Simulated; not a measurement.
# YC2, PBE: a self-consistent calculation at fixed positions

Program: an electronic-structure code (development build), plane waves with its own PAW datasets. The cell is a known structure type with other elements put in, then strained and with its atoms displaced. It was generated, and needn't be a real material.

## Input

Lengths are in Å, energies in eV and positions fractional. Keys for the starting density, mixing and convergence are left out.

```yaml
crystal:
  lattice:
    - [1.626723, 2.904942, -0.000979]
    - [-1.670801, 2.930391, -0.004231]
    - [0.003989, -0.003689, 4.054059]
  atoms:
    - { symbol: "Y", position: [0.97927, 0.025315, 0.04577] }
    - { symbol: C, position: [0.327915, 0.380367, 0.524237] }
    - { symbol: C, position: [0.641242, 0.709269, 0.468656] }
kpoints:
  mp_grid: { grid: [6, 6, 5], shift: [0.0, 0.5, 0.0] }
magnetization:
  spin_polarized: false
scf:
  occupations: { method: fermi_dirac }
  lower_state_search: "off"
hamiltonian:
  pseudopotentials: { kind: paw }
  xc: pbe
basis:
  ecutwfc: 420
```

## Result

- Free energy: -4347.5776 eV per cell, -1449.1925 eV per atom (its zero depends on the PAW datasets)
- Energy extrapolated to zero smearing: -4347.5568 eV per cell
- Valence electrons: 19
- k-points at the start of the run: 90
- Spin: not polarised

Electrons near each atom are the smooth valence density's integral over a sphere (radii in Å: Y 1.40, C 1.06). The spheres may overlap, only waves up to 11 Å⁻¹ are summed, and the values aren't ionic charges.

| Atom | Electrons |
|---|---|
| Y 1 | 8.99 |
| C 2 | 3.50 |
| C 3 | 3.53 |

Long-wave Fourier components of the smooth valence density, as its integral over the cell times exp(-iG·r), in electrons:

| h k l | d, Å | Re | Im |
|---|---|---|---|
| 0 0 1 | 4.054 | 0.97 | -2.15 |
| 1 1 0 | 2.917 | 3.16 | 0.22 |
| 0 1 0 | 2.890 | 2.77 | -0.15 |
| 1 0 0 | 2.852 | 2.44 | 0.41 |
| 1 1 -1 | 2.370 | 5.60 | 0.59 |
| 1 1 1 | 2.366 | 4.42 | -1.31 |
| 0 1 -1 | 2.356 | 4.78 | 0.16 |
| 0 1 1 | 2.350 | 5.48 | -2.18 |
| 1 0 1 | 2.333 | 5.92 | -0.31 |
| 1 0 -1 | 2.332 | 4.61 | 1.59 |
| 0 0 2 | 2.027 | 4.30 | -1.49 |
| 1 2 0 | 1.687 | 3.13 | -1.01 |
| 1 1 -2 | 1.666 | 0.81 | 1.11 |
| 2 1 0 | 1.664 | 3.11 | 0.06 |

This state isn't known to be the ground state.
